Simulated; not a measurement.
# Tb2B4Co6, PBE: a self-consistent calculation at fixed positions

Program: an electronic-structure code (development build), plane waves with its own PAW datasets. The cell is a known structure type with other elements put in, at an estimated volume. It was generated, and needn't be a real material.

## Input

Lengths are in Å, energies in eV and positions fractional. Keys for the starting density, mixing and convergence are left out.

```yaml
crystal:
  lattice:
    - [5.06440785, 0.0, 3.09951148]
    - [-2.53220392, 4.38590535, 0.0]
    - [5.06440785, 0.0, -3.09951148]
  atoms:
    - { symbol: Tb, position: [0.0, 0.0, 0.0] }
    - { symbol: Tb, position: [0.5, 0.0, 0.5] }
    - { symbol: B, position: [0.16665, 0.6667, 0.16665] }
    - { symbol: B, position: [0.66665, 0.6667, 0.66665] }
    - { symbol: B, position: [0.3333, 0.3333, 0.3333] }
    - { symbol: B, position: [0.8333, 0.3333, 0.8333] }
    - { symbol: Co, position: [0.0, 0.0, 0.5] }
    - { symbol: Co, position: [0.5, 0.0, 0.0] }
    - { symbol: Co, position: [0.0, 0.5, 0.5] }
    - { symbol: Co, position: [0.5, 0.5, 0.0] }
    - { symbol: Co, position: [0.25, 0.5, 0.75] }
    - { symbol: Co, position: [0.75, 0.5, 0.25] }
kpoints:
  mp_grid: { grid: [4, 4, 4], shift: [0.5, 0.0, 0.5] }
magnetization:
  spin_polarized: true
scf:
  occupations: { method: fermi_dirac }
hamiltonian:
  pseudopotentials: { kind: paw }
  xc: pbe
basis:
  ecutwfc: 420
```

## Result

- Free energy: -51273.8976 eV per cell, -4272.8248 eV per atom (its zero depends on the PAW datasets)
- Energy extrapolated to zero smearing: -51273.6728 eV per cell
- Valence electrons: 152
- k-points at the start of the run: 22
- Spin: collinear
- Total spin moment of the cell: about 12.6 μB

Electrons near each atom are the smooth valence density's integral over a sphere (radii in Å: Tb 1.40, B 1.15, Co 1.39). The spheres may overlap, only waves up to 11 Å⁻¹ are summed, and the values aren't ionic charges. The spin moments are the program's own, from other spheres that don't overlap.

| Atom | Electrons | Spin moment, μB |
|---|---|---|
| Tb 1 | 16.79 | 5.97 |
| Tb 2 | 16.79 | 5.97 |
| B 3 | 2.87 | -0.01 |
| B 4 | 2.87 | -0.01 |
| B 5 | 2.87 | -0.01 |
| B 6 | 2.87 | -0.01 |
| Co 7 | 17.17 | 0.11 |
| Co 8 | 17.17 | 0.11 |
| Co 9 | 17.17 | 0.11 |
| Co 10 | 17.17 | 0.11 |
| Co 11 | 17.17 | 0.10 |
| Co 12 | 17.17 | 0.10 |

Long-wave Fourier components of the smooth valence density, as its integral over the cell times exp(-iG·r), in electrons:

| h k l | d, Å | Re | Im |
|---|---|---|---|
| 1 0 1 | 4.386 | -4.27 | 0.00 |
| 1 -1 1 | 4.386 | -4.27 | 0.00 |
| 0 1 0 | 4.386 | -4.27 | 0.00 |
| 1 0 -1 | 3.099 | -47.6 | 0.00 |
| 2 -1 2 | 2.532 | 0.68 | 0.00 |
| 1 1 1 | 2.532 | 0.68 | 0.00 |
| 1 -2 1 | 2.532 | 0.68 | 0.00 |
| 2 0 0 | 2.531 | 40.7 | 0.00 |
| 0 0 2 | 2.531 | 40.7 | 0.00 |
| 2 -1 0 | 2.531 | 40.7 | 0.00 |
| 0 1 -2 | 2.531 | 40.7 | 0.00 |
| 1 1 -1 | 2.531 | 40.7 | 0.00 |
| 1 -1 -1 | 2.531 | 40.7 | 0.00 |
| 2 0 2 | 2.193 | 77.2 | 0.00 |

This state isn't known to be the ground state. An open f shell has many self-consistent states, and a run often ends in a higher one.
